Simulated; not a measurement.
# Br2Rb2F8O, PBE: a self-consistent calculation at fixed positions

Program: an electronic-structure code (development build), plane waves with its own PAW datasets. The cell is a crystal's, with a point defect. It was generated, and needn't be a real material.

## Input

Lengths are in Å, energies in eV and positions fractional. Keys for the starting density, mixing and convergence are left out.

```yaml
crystal:
  lattice:
    - [-0.101326, 6.555542, 0.234554]
    - [6.418625, -0.101326, -0.0996]
    - [3.249298, 3.013636, -5.44914]
  atoms:
    - { symbol: Br, position: [0.529358, 0.027281, 0.98633] }
    - { symbol: Br, position: [0.029782, 0.505701, 0.997178] }
    - { symbol: Rb, position: [0.26199, 0.252907, 0.520253] }
    - { symbol: Rb, position: [0.747069, 0.775762, 0.489332] }
    - { symbol: F, position: [0.792813, 0.257522, 0.761863] }
    - { symbol: F, position: [0.259842, 0.456291, 0.760441] }
    - { symbol: F, position: [0.477697, 0.971334, 0.770886] }
    - { symbol: F, position: [0.945984, 0.754744, 0.757077] }
    - { symbol: F, position: [0.733776, 0.542359, 0.217767] }
    - { symbol: F, position: [0.214819, 0.719146, 0.234922] }
    - { symbol: F, position: [0.039942, 0.22822, 0.21171] }
    - { symbol: F, position: [0.540759, 0.049955, 0.21337] }
    - { symbol: O, position: [0.795409, 0.829687, 0.001626] }
kpoints:
  mp_grid: { grid: [3, 4, 3], shift: [0.0, 0.0, 0.5] }
magnetization:
  spin_polarized: false
scf:
  occupations: { method: fermi_dirac }
  lower_state_search: "off"
hamiltonian:
  pseudopotentials: { kind: paw }
  xc: pbe
basis:
  ecutwfc: 420
```

## Result

- Free energy: -19123.1032 eV per cell, -1471.0079 eV per atom (its zero depends on the PAW datasets)
- Energy extrapolated to zero smearing: -19123.0252 eV per cell
- Valence electrons: 94
- k-points at the start of the run: 19
- Spin: not polarised

Electrons near each atom are the smooth valence density's integral over a sphere (radii in Å: Br 1.40, Rb 1.40, F 0.96, O 0.95). The spheres may overlap, only waves up to 11 Å⁻¹ are summed, and the values aren't ionic charges.

| Atom | Electrons |
|---|---|
| Br 1 | 7.32 |
| Br 2 | 6.76 |
| Rb 3 | 7.47 |
| Rb 4 | 7.47 |
| F 5 | 6.72 |
| F 6 | 6.67 |
| F 7 | 6.72 |
| F 8 | 6.67 |
| F 9 | 6.63 |
| F 10 | 6.61 |
| F 11 | 6.75 |
| F 12 | 6.79 |
| O 13 | 5.40 |

Long-wave Fourier components of the smooth valence density, as its integral over the cell times exp(-iG·r), in electrons:

| h k l | d, Å | Re | Im |
|---|---|---|---|
| 1 0 0 | 5.813 | 2.86 | 6.33 |
| 0 1 1 | 5.616 | 4.16 | 3.70 |
| 0 0 1 | 5.504 | 8.97 | 1.36 |
| 0 1 0 | 5.470 | 3.09 | 3.35 |
| 1 0 1 | 5.449 | 2.06 | 5.76 |
| 1 -1 0 | 4.648 | -7.51 | 3.75 |
| 1 1 1 | 4.513 | -15.9 | 0.13 |
| 1 -1 -1 | 3.689 | -12.5 | 1.48 |
| 1 1 0 | 3.542 | -23.8 | 8.10 |
| 1 1 2 | 3.440 | -19.0 | 4.60 |
| 1 -1 1 | 3.428 | -15.2 | 1.18 |
| 1 0 -1 | 3.305 | 1.47 | 4.97 |
| 2 0 1 | 3.270 | -5.89 | -0.79 |
| 0 1 2 | 3.227 | 0.39 | 4.44 |

This state isn't known to be the ground state.
